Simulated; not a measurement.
# I4, a composed functional: a self-consistent calculation at fixed positions

Program: an electronic-structure code (development build), plane waves with its own PAW datasets. The cell matches entry 9008595 of the Crystallography Open Database, at 1.042 times its volume per atom.

## Input

Lengths are in Å, energies in eV and positions fractional. Keys for the starting density, mixing and convergence are left out.

```yaml
crystal:
  lattice:
    - [-3.68584163, 0.0, 2.42849169]
    - [0.0, -9.93030857, 0.0]
    - [3.68584163, 0.0, 2.42849169]
  atoms:
    - { symbol: I, position: [0.1493, 0.8844, 0.1493] }
    - { symbol: I, position: [0.6493, 0.6156, 0.6493] }
    - { symbol: I, position: [0.8507, 0.1156, 0.8507] }
    - { symbol: I, position: [0.3507, 0.3844, 0.3507] }
kpoints:
  mp_grid: { grid: [5, 2, 5], shift: [0.0, 0.5, 0.0] }
magnetization:
  spin_polarized: false
scf:
  occupations: { method: fermi_dirac, width: 0.0672 }
  lower_state_search: "off"
hamiltonian:
  pseudopotentials: { kind: paw }
  xc:
    exchange: { pbe: { weight: 1.0, kappa: 1.204, mu: 0.1217 } }
    correlation: lda
basis:
  ecutwfc: 420
```

## Result

- Free energy: -29932.7039 eV per cell, -7483.1760 eV per atom (its zero depends on the PAW datasets)
- Energy extrapolated to zero smearing: -29932.7039 eV per cell
- Valence electrons: 68
- k-points at the start of the run: 9
- Spin: not polarised

Electrons near each atom are the smooth valence density's integral over a sphere (radii in Å: I 1.40). The spheres may overlap, only waves up to 11 Å⁻¹ are summed, and the values aren't ionic charges.

| Atom | Electrons |
|---|---|
| I 1 | 15.03 |
| I 2 | 15.03 |
| I 3 | 15.03 |
| I 4 | 15.03 |

Long-wave Fourier components of the smooth valence density, as its integral over the cell times exp(-iG·r), in electrons:

| h k l | d, Å | Re | Im |
|---|---|---|---|
| 0 2 0 | 4.965 | 6.51 | 0.00 |
| 0 1 1 | 3.755 | 21.0 | 0.00 |
| 0 1 -1 | 3.755 | 21.0 | 0.00 |
| 1 1 0 | 3.755 | 21.0 | 0.00 |
| 1 -1 0 | 3.755 | 21.0 | 0.00 |
| 1 0 -1 | 3.686 | 46.6 | 0.00 |
| 0 2 1 | 3.141 | 33.6 | 0.00 |
| 0 2 -1 | 3.141 | -33.6 | 0.00 |
| 1 2 0 | 3.141 | 33.6 | 0.00 |
| 1 -2 0 | 3.141 | -33.6 | 0.00 |
| 1 2 -1 | 2.959 | 4.77 | 0.00 |
| 1 -2 -1 | 2.959 | 4.77 | 0.00 |
| 0 3 1 | 2.564 | -12.1 | 0.00 |
| 0 3 -1 | 2.564 | -12.1 | 0.00 |

This state isn't known to be the ground state.
